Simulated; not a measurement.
# Co6B4U2, PBE: a self-consistent calculation at fixed positions

Program: an electronic-structure code (development build), plane waves with its own PAW datasets. The cell matches entry 1510626 of the Crystallography Open Database, at 1.018 times its volume per atom.

## Input

Lengths are in Å, energies in eV and positions fractional. Keys for the starting density, mixing and convergence are left out.

```yaml
crystal:
  lattice:
    - [2.49255706, 4.31723355, 0.0]
    - [-2.49255706, 4.31723355, 3.09004652]
    - [4.98511411, 0.0, 3.09004652]
  atoms:
    - { symbol: Co, position: [0.0, 0.0, 0.5], spin: 2.38 }
    - { symbol: Co, position: [0.5, 0.5, 0.0], spin: 2.38 }
    - { symbol: Co, position: [0.25, 0.25, 0.25], spin: 2.38 }
    - { symbol: Co, position: [0.75, 0.75, 0.75], spin: 2.38 }
    - { symbol: Co, position: [0.0, 0.5, 0.0], spin: 2.38 }
    - { symbol: Co, position: [0.5, 0.0, 0.5], spin: 2.38 }
    - { symbol: B, position: [0.0, 0.6667, 0.3333], spin: 0.6 }
    - { symbol: B, position: [0.5, 0.1667, 0.8333], spin: 0.6 }
    - { symbol: B, position: [0.49995, 0.83335, 0.16665], spin: 0.6 }
    - { symbol: B, position: [0.99995, 0.33335, 0.66665], spin: 0.6 }
    - { symbol: U, position: [0.0, 0.0, 0.0], spin: 4.0 }
    - { symbol: U, position: [0.5, 0.5, 0.5], spin: 4.0 }
kpoints:
  mp_grid: { grid: [5, 4, 4], shift: [0.0, 0.0, 0.0] }
magnetization:
  spin_polarized: true
scf:
  occupations: { method: fermi_dirac, width: 0.0158 }
  lower_state_search: "off"
hamiltonian:
  pseudopotentials: { kind: paw }
  xc: pbe
basis:
  ecutwfc: 420
```

## Result

- Free energy: -59566.7629 eV per cell, -4963.8969 eV per atom (its zero depends on the PAW datasets)
- Valence electrons: 142
- Spin: collinear
- Total spin moment of the cell: about -2.7 μB

Electrons near each atom are the smooth valence density's integral over a sphere (radii in Å: Co 1.39, B 1.15, U 1.40). The spheres may overlap, only waves up to 11 Å⁻¹ are summed, and the values aren't ionic charges. The spin moments are the program's own, from other spheres that don't overlap.

| Atom | Electrons | Spin moment, μB |
|---|---|---|
| Co 1 | 17.42 | 0.10 |
| Co 2 | 17.42 | 0.10 |
| Co 3 | 17.42 | 0.10 |
| Co 4 | 17.42 | 0.10 |
| Co 5 | 17.42 | 0.10 |
| Co 6 | 17.42 | 0.10 |
| B 7 | 2.97 | 0.00 |
| B 8 | 2.97 | 0.00 |
| B 9 | 2.97 | 0.00 |
| B 10 | 2.97 | 0.00 |
| U 11 | 10.96 | -1.35 |
| U 12 | 10.96 | -1.35 |

Long-wave Fourier components of the smooth valence density, as the integral over the cell of the density times exp(-iG·r), in electrons:

| h k l | d, Å | Re | Im |
|---|---|---|---|
| 1 0 1 | 4.317 | -15.9 | 0.00 |
| 0 1 -1 | 4.317 | -15.9 | 0.00 |
| 1 1 0 | 4.317 | -15.9 | 0.00 |
| 0 1 1 | 3.090 | -59.7 | 0.00 |
| 1 -1 0 | 2.513 | 28.2 | 0.00 |
| 1 1 2 | 2.513 | 28.2 | 0.00 |
| 0 0 2 | 2.513 | 28.3 | 0.00 |
| 0 2 0 | 2.513 | 28.3 | 0.00 |
| 1 0 -1 | 2.513 | 28.2 | 0.00 |
| 1 2 1 | 2.513 | 28.2 | 0.00 |
| 1 -1 2 | 2.493 | -11.4 | 0.00 |
| 2 1 1 | 2.493 | -11.4 | 0.00 |
| 1 2 -1 | 2.493 | -11.4 | 0.00 |
| 2 0 2 | 2.159 | 64.8 | 0.00 |

This state isn't known to be the ground state. An open f shell has many self-consistent states, and a run often ends in a higher one.
